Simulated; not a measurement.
# AuHgSe6Cs2, r2SCAN: a self-consistent calculation at fixed positions

Program: an electronic-structure code (development build), plane waves with its own PAW datasets. The cell is a known structure type with other elements put in, then strained and with its atoms displaced. It was generated, and needn't be a real material.

## Input

Lengths are in Å, energies in eV and positions fractional. Keys for the starting density, mixing and convergence are left out.

```yaml
crystal:
  lattice:
    - [0.047411, 7.405106, 0.080338]
    - [7.571976, 0.047411, 0.059419]
    - [3.766225, 3.667486, -5.365896]
  atoms:
    - { symbol: Au, position: [0.99406, 0.001531, 0.999131] }
    - { symbol: Hg, position: [0.488766, 0.496176, 0.010858] }
    - { symbol: Se, position: [0.291364, 0.298453, 0.416321] }
    - { symbol: Se, position: [0.715263, 0.715004, 0.570259] }
    - { symbol: Cs, position: [0.749139, 0.242223, 0.506614] }
    - { symbol: Cs, position: [0.246868, 0.747189, 0.505304] }
    - { symbol: Se, position: [0.222418, 0.219765, 0.997446] }
    - { symbol: Se, position: [0.219186, 0.78953, 0.994079] }
    - { symbol: Se, position: [0.781596, 0.786357, 0.002258] }
    - { symbol: Se, position: [0.781308, 0.220601, 0.99447] }
kpoints:
  mp_grid: { grid: [3, 3, 4], shift: [0.0, 0.0, 0.5] }
magnetization:
  spin_polarized: false
scf:
  occupations: { method: fermi_dirac, width: 0.1228 }
  lower_state_search: "off"
hamiltonian:
  pseudopotentials: { kind: paw }
  xc: r2scan
basis:
  ecutwfc: 500
```

## Result

- Free energy: -71232.4648 eV per cell, -7123.2465 eV per atom (its zero depends on the PAW datasets)
- Energy extrapolated to zero smearing: -71232.1735 eV per cell
- Valence electrons: 153
- k-points at the start of the run: 18
- Spin: not polarised

Electrons near each atom are the smooth valence density's integral over a sphere (radii in Å: Au 1.40, Hg 1.40, Se 1.40, Cs 1.40). The spheres may overlap, only waves up to 11 Å⁻¹ are summed, and the values aren't ionic charges.

| Atom | Electrons |
|---|---|
| Au 1 | 18.41 |
| Hg 2 | 18.91 |
| Se 3 | 15.17 |
| Se 4 | 14.94 |
| Cs 5 | 6.70 |
| Cs 6 | 6.70 |
| Se 7 | 14.95 |
| Se 8 | 15.02 |
| Se 9 | 15.06 |
| Se 10 | 15.05 |

Long-wave Fourier components of the smooth valence density, as its integral over the cell times exp(-iG·r), in electrons:

| h k l | d, Å | Re | Im |
|---|---|---|---|
| 0 1 0 | 6.258 | 4.01 | -0.58 |
| 1 0 0 | 6.181 | 3.30 | -0.55 |
| 0 1 1 | 6.167 | 5.18 | 0.60 |
| 1 0 1 | 6.058 | 3.30 | 0.64 |
| 0 0 1 | 5.434 | 51.8 | -0.62 |
| 1 1 1 | 5.326 | 50.9 | 1.14 |
| 1 -1 0 | 5.261 | 50.9 | 1.78 |
| 1 1 0 | 3.855 | 17.5 | 3.47 |
| 1 -1 -1 | 3.788 | 16.8 | 3.12 |
| 0 2 1 | 3.785 | 16.9 | 0.17 |
| 1 -1 1 | 3.771 | 17.4 | -2.79 |
| 1 1 2 | 3.755 | 16.9 | 0.82 |
| 2 0 1 | 3.702 | 15.5 | 1.85 |
| 0 1 -1 | 3.288 | 24.1 | -3.18 |

This state isn't known to be the ground state.
